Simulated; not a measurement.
# Ir8Y4, r2SCAN: a self-consistent calculation at fixed positions

Program: an electronic-structure code (development build), plane waves with its own PAW datasets. The cell is a known structure type with other elements put in, then strained and with its atoms displaced. It was generated, and needn't be a real material.

## Input

Lengths are in Å, energies in eV and positions fractional. Keys for the starting density, mixing and convergence are left out.

```yaml
crystal:
  lattice:
    - [5.577564, 0.087363, 0.070578]
    - [-2.713123, 4.864719, -0.021715]
    - [0.115967, 0.025754, 8.806663]
  atoms:
    - { symbol: Ir, position: [0.814775, 0.665847, 0.253614] }
    - { symbol: Ir, position: [0.194817, 0.847289, 0.739096] }
    - { symbol: Ir, position: [0.339712, 0.216781, 0.253318] }
    - { symbol: Ir, position: [0.230282, 0.395321, 0.732493] }
    - { symbol: Ir, position: [0.858801, 0.098883, 0.271807] }
    - { symbol: Ir, position: [0.636192, 0.841552, 0.752001] }
    - { symbol: "Y", position: [0.338757, 0.685872, 0.057624] }
    - { symbol: "Y", position: [0.616034, 0.312077, 0.521554] }
    - { symbol: "Y", position: [0.355584, 0.670017, 0.445849] }
    - { symbol: "Y", position: [0.708505, 0.312847, 0.985601] }
    - { symbol: Ir, position: [0.962776, 0.039039, 0.007689] }
    - { symbol: Ir, position: [0.032819, 0.979489, 0.53275] }
kpoints:
  mp_grid: { grid: [4, 4, 2], shift: [0.5, 0.0, 0.0] }
magnetization:
  spin_polarized: false
scf:
  occupations: { method: fermi_dirac, width: 0.027 }
  lower_state_search: "off"
hamiltonian:
  pseudopotentials: { kind: paw }
  xc: r2scan
basis:
  ecutwfc: 500
```

## Result

- Free energy: -111032.1092 eV per cell, -9252.6758 eV per atom (its zero depends on the PAW datasets)
- Energy extrapolated to zero smearing: -111032.0959 eV per cell
- Valence electrons: 180
- k-points at the start of the run: 16
- Spin: not polarised

Electrons near each atom are the smooth valence density's integral over a sphere (radii in Å: Ir 1.40, Y 1.40). The spheres may overlap, only waves up to 11 Å⁻¹ are summed, and the values aren't ionic charges.

| Atom | Electrons |
|---|---|
| Ir 1 | 16.17 |
| Ir 2 | 16.16 |
| Ir 3 | 16.10 |
| Ir 4 | 16.02 |
| Ir 5 | 16.35 |
| Ir 6 | 16.05 |
| Y 7 | 8.83 |
| Y 8 | 8.97 |
| Y 9 | 8.94 |
| Y 10 | 9.01 |
| Ir 11 | 16.06 |
| Ir 12 | 16.15 |

Long-wave Fourier components of the smooth valence density, as its integral over the cell times exp(-iG·r), in electrons:

| h k l | d, Å | Re | Im |
|---|---|---|---|
| 0 0 1 | 8.804 | -5.23 | -2.07 |
| 1 0 0 | 4.913 | 13.9 | -4.14 |
| 0 1 0 | 4.907 | 25.5 | 2.68 |
| 1 -1 0 | 4.784 | 30.2 | 10.1 |
| 0 0 2 | 4.402 | -26.9 | -7.03 |
| 1 0 1 | 4.337 | 24.3 | 3.65 |
| 0 1 1 | 4.295 | -17.1 | -1.96 |
| 0 1 -1 | 4.277 | 17.1 | -4.57 |
| 1 0 -1 | 4.245 | -18.7 | 13.3 |
| 1 -1 1 | 4.238 | -18.5 | -1.33 |
| 1 -1 -1 | 4.169 | 7.21 | 21.4 |
| 1 0 2 | 3.320 | -0.54 | 2.29 |
| 0 1 2 | 3.285 | 4.83 | -9.88 |
| 1 -1 2 | 3.271 | -12.1 | -8.12 |

This state isn't known to be the ground state.
